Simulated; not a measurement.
# BaAuSb3, r2SCAN: a self-consistent calculation at fixed positions

Program: an electronic-structure code (development build), plane waves with its own PAW datasets. The cell is a known structure type with other elements put in, then strained and with its atoms displaced. It was generated, and needn't be a real material.

## Input

Lengths are in Å, energies in eV and positions fractional. Keys for the starting density, mixing and convergence are left out.

```yaml
crystal:
  lattice:
    - [-0.070726, 5.066736, -0.024745]
    - [4.949172, -0.070726, 0.045709]
    - [2.38841, 2.525512, -5.564113]
  atoms:
    - { symbol: Ba, position: [0.997377, 0.989822, 0.985841] }
    - { symbol: Au, position: [0.304547, 0.352852, 0.296646] }
    - { symbol: Sb, position: [0.594499, 0.578028, 0.825807] }
    - { symbol: Sb, position: [0.257648, 0.757512, 0.50954] }
    - { symbol: Sb, position: [0.791208, 0.261816, 0.457423] }
kpoints:
  mp_grid: { grid: [4, 4, 3], shift: [0.0, 0.5, 0.0] }
magnetization:
  spin_polarized: false
scf:
  occupations: { method: fermi_dirac }
  lower_state_search: "off"
hamiltonian:
  pseudopotentials: { kind: paw }
  xc: r2scan
basis:
  ecutwfc: 500
```

## Result

- Free energy: -38626.6951 eV per cell, -7725.3390 eV per atom (its zero depends on the PAW datasets)
- Energy extrapolated to zero smearing: -38626.6665 eV per cell
- Valence electrons: 74
- k-points at the start of the run: 24
- Spin: not polarised

Electrons near each atom are the smooth valence density's integral over a sphere (radii in Å: Ba 1.40, Au 1.40, Sb 1.40). The spheres may overlap, only waves up to 11 Å⁻¹ are summed, and the values aren't ionic charges.

| Atom | Electrons |
|---|---|
| Ba 1 | 7.36 |
| Au 2 | 18.16 |
| Sb 3 | 13.15 |
| Sb 4 | 13.10 |
| Sb 5 | 13.25 |

Long-wave Fourier components of the smooth valence density, as its integral over the cell times exp(-iG·r), in electrons:

| h k l | d, Å | Re | Im |
|---|---|---|---|
| 0 0 1 | 5.574 | -16.7 | -6.43 |
| 1 0 1 | 4.628 | -15.3 | 4.03 |
| 1 0 0 | 4.595 | -6.47 | -8.12 |
| 0 1 0 | 4.553 | -13.9 | -6.29 |
| 0 1 1 | 4.492 | -16.2 | 6.43 |
| 1 -1 0 | 3.590 | 7.29 | 4.66 |
| 1 1 1 | 3.490 | 7.05 | 6.83 |
| 1 -1 1 | 3.046 | 26.4 | -4.04 |
| 1 0 2 | 3.010 | 8.98 | -1.44 |
| 0 1 -1 | 2.997 | 17.6 | 4.22 |
| 1 -1 -1 | 2.991 | 16.7 | -2.37 |
| 1 0 -1 | 2.983 | 11.5 | 9.13 |
| 1 1 0 | 2.967 | 18.0 | -1.49 |
| 1 1 2 | 2.950 | 24.1 | -3.05 |

This state isn't known to be the ground state.
